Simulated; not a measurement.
# Pd2Cu2S9SeNa2, a composed functional: a self-consistent calculation at fixed positions

Program: an electronic-structure code (development build), plane waves with its own PAW datasets. The cell is a crystal's, with a point defect. It was generated, and needn't be a real material.

## Input

Lengths are in Å, energies in eV and positions fractional. Keys for the starting density, mixing and convergence are left out.

```yaml
crystal:
  lattice:
    - [5.770046, 0.034085, 0.039718]
    - [0.040314, 6.841029, -0.071787]
    - [-1.732933, -0.096082, 8.147969]
  atoms:
    - { symbol: Pd, position: [0.497119, 0.001485, 0.499889] }
    - { symbol: Pd, position: [0.503457, 0.499895, 0.499764] }
    - { symbol: Cu, position: [0.117087, 0.250363, 0.602927] }
    - { symbol: Cu, position: [0.880791, 0.746565, 0.392367] }
    - { symbol: S, position: [0.732181, 0.246131, 0.636119] }
    - { symbol: S, position: [0.27749, 0.752494, 0.365121] }
    - { symbol: Se, position: [0.725727, 0.24709, 0.894709] }
    - { symbol: S, position: [0.280302, 0.756915, 0.103328] }
    - { symbol: S, position: [0.038715, 0.744829, 0.668267] }
    - { symbol: S, position: [0.96676, 0.254713, 0.330482] }
    - { symbol: S, position: [0.317774, 0.985791, 0.720775] }
    - { symbol: S, position: [0.681258, 0.491934, 0.285426] }
    - { symbol: S, position: [0.684746, 0.01882, 0.277264] }
    - { symbol: S, position: [0.318746, 0.508954, 0.721869] }
    - { symbol: Na, position: [0.257935, 0.245924, 0.04351] }
    - { symbol: Na, position: [0.733708, 0.753444, 0.949271] }
kpoints:
  mp_grid: { grid: [3, 3, 3], shift: [0.0, 0.5, 0.0] }
magnetization:
  spin_polarized: false
scf:
  occupations: { method: fermi_dirac, width: 0.0262 }
  lower_state_search: "off"
hamiltonian:
  pseudopotentials: { kind: paw }
  xc: { exchange: r2scan, correlation: pbe }
basis:
  ecutwfc: 500
```

## Result

- Free energy: -43845.8537 eV per cell, -2740.3659 eV per atom (its zero depends on the PAW datasets)
- Energy extrapolated to zero smearing: -43845.8537 eV per cell
- Valence electrons: 162
- k-points at the start of the run: 14
- Spin: not polarised

Electrons near each atom are the smooth valence density's integral over a sphere (radii in Å: Pd 1.40, Cu 1.40, S 1.32, Se 1.40, Na 1.40). The spheres may overlap, only waves up to 11 Å⁻¹ are summed, and the values aren't ionic charges.

| Atom | Electrons |
|---|---|
| Pd 1 | 17.66 |
| Pd 2 | 17.66 |
| Cu 3 | 18.93 |
| Cu 4 | 18.90 |
| S 5 | 5.66 |
| S 6 | 5.58 |
| Se 7 | 15.12 |
| S 8 | 5.25 |
| S 9 | 5.29 |
| S 10 | 5.30 |
| S 11 | 5.40 |
| S 12 | 5.50 |
| S 13 | 5.37 |
| S 14 | 5.43 |
| Na 15 | 8.13 |
| Na 16 | 8.11 |

Long-wave Fourier components of the smooth valence density, as its integral over the cell times exp(-iG·r), in electrons:

| h k l | d, Å | Re | Im |
|---|---|---|---|
| 0 0 1 | 8.158 | -46.3 | 5.94 |
| 0 1 0 | 6.840 | 0.31 | -9.83 |
| 1 0 0 | 5.652 | -10.0 | 9.40 |
| 0 1 -1 | 5.297 | -24.2 | -7.20 |
| 0 1 1 | 5.188 | 26.7 | -6.71 |
| 1 0 -1 | 5.157 | -4.63 | 8.04 |
| 1 1 0 | 4.372 | -10.1 | -0.13 |
| 1 -1 0 | 4.341 | 9.13 | -1.28 |
| 1 0 1 | 4.262 | 13.3 | 5.84 |
| 1 1 -1 | 4.158 | 4.55 | -3.84 |
| 0 0 2 | 4.079 | 33.6 | 9.72 |
| 1 -1 -1 | 4.079 | -2.81 | 5.52 |
| 1 0 -2 | 3.677 | 22.2 | 2.89 |
| 1 -1 1 | 3.626 | -17.9 | -5.39 |

This state isn't known to be the ground state.
